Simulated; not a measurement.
# Mn2F6K2, r2SCAN +U: a self-consistent calculation at fixed positions

Program: an electronic-structure code (development build), plane waves with its own PAW datasets. The cell is a known structure type with other elements put in, at an estimated volume. It was generated, and needn't be a real material.

## Input

Lengths are in Å, energies in eV and positions fractional. Keys for the starting density, mixing and convergence are left out.

```yaml
crystal:
  lattice:
    - [4.33750344, 0.0, 0.0]
    - [0.0, 4.33750344, 0.0]
    - [0.0, 0.0, 8.67500689]
  atoms:
    - { symbol: Mn, position: [0.0, 0.0, 0.0], spin: 5.0 }
    - { symbol: Mn, position: [0.0, 0.0, 0.5], spin: -5.0 }
    - { symbol: F, position: [0.5, 0.0, 0.0] }
    - { symbol: F, position: [0.5, 0.0, 0.5] }
    - { symbol: F, position: [0.0, 0.5, 0.0] }
    - { symbol: F, position: [0.0, 0.5, 0.5] }
    - { symbol: F, position: [0.0, 0.0, 0.25] }
    - { symbol: F, position: [0.0, 0.0, 0.75] }
    - { symbol: K, position: [0.5, 0.5, 0.25] }
    - { symbol: K, position: [0.5, 0.5, 0.75] }
kpoints:
  mp_grid: { grid: [4, 4, 2], shift: [0.0, 0.0, 0.5] }
magnetization:
  spin_polarized: true
scf:
  occupations: { method: fermi_dirac }
hamiltonian:
  pseudopotentials: { kind: paw }
  xc: r2scan
  hubbard:
    projectors: all-electron-ortho-atomic
    sites: [{ species: Mn, l: d, u_eff: 2.13 }]
basis:
  ecutwfc: 500
```

## Result

- Free energy: -15763.2128 eV per cell, -1576.3213 eV per atom (its zero depends on the PAW datasets)
- Energy extrapolated to zero smearing: -15763.2128 eV per cell
- Valence electrons: 90
- k-points at the start of the run: 6
- Spin: collinear
- Total spin moment of the cell: about 0.0 μB

Electrons near each atom are the smooth valence density's integral over a sphere (radii in Å: Mn 1.40, F 0.96, K 1.40). The spheres may overlap, only waves up to 11 Å⁻¹ are summed, and the values aren't ionic charges. The spin moments are the program's own, from other spheres that don't overlap.

| Atom | Electrons | Spin moment, μB |
|---|---|---|
| Mn 1 | 13.89 | 4.33 |
| Mn 2 | 13.89 | -4.33 |
| F 3 | 6.73 | 0.05 |
| F 4 | 6.73 | -0.05 |
| F 5 | 6.73 | 0.05 |
| F 6 | 6.73 | -0.05 |
| F 7 | 6.73 | 0.00 |
| F 8 | 6.73 | 0.00 |
| K 9 | 7.79 | 0.00 |
| K 10 | 7.79 | 0.00 |

Long-wave Fourier components of the smooth valence density, as its integral over the cell times exp(-iG·r), in electrons:

| h k l | d, Å | Re | Im |
|---|---|---|---|
| 0 0 2 | 4.338 | 23.9 | 0.00 |
| 0 1 0 | 4.338 | 23.9 | 0.00 |
| 1 0 0 | 4.338 | 23.9 | 0.00 |
| 0 1 2 | 3.067 | 19.9 | 0.00 |
| 0 1 -2 | 3.067 | 19.9 | 0.00 |
| 1 0 2 | 3.067 | 19.9 | 0.00 |
| 1 0 -2 | 3.067 | 19.9 | 0.00 |
| 1 1 0 | 3.067 | 19.9 | 0.00 |
| 1 -1 0 | 3.067 | 19.9 | 0.00 |
| 1 1 2 | 2.504 | -19.5 | 0.00 |
| 1 1 -2 | 2.504 | -19.5 | 0.00 |
| 1 -1 2 | 2.504 | -19.5 | 0.00 |
| 1 -1 -2 | 2.504 | -19.5 | 0.00 |
| 0 0 4 | 2.169 | 49.5 | 0.00 |

This state isn't known to be the ground state.
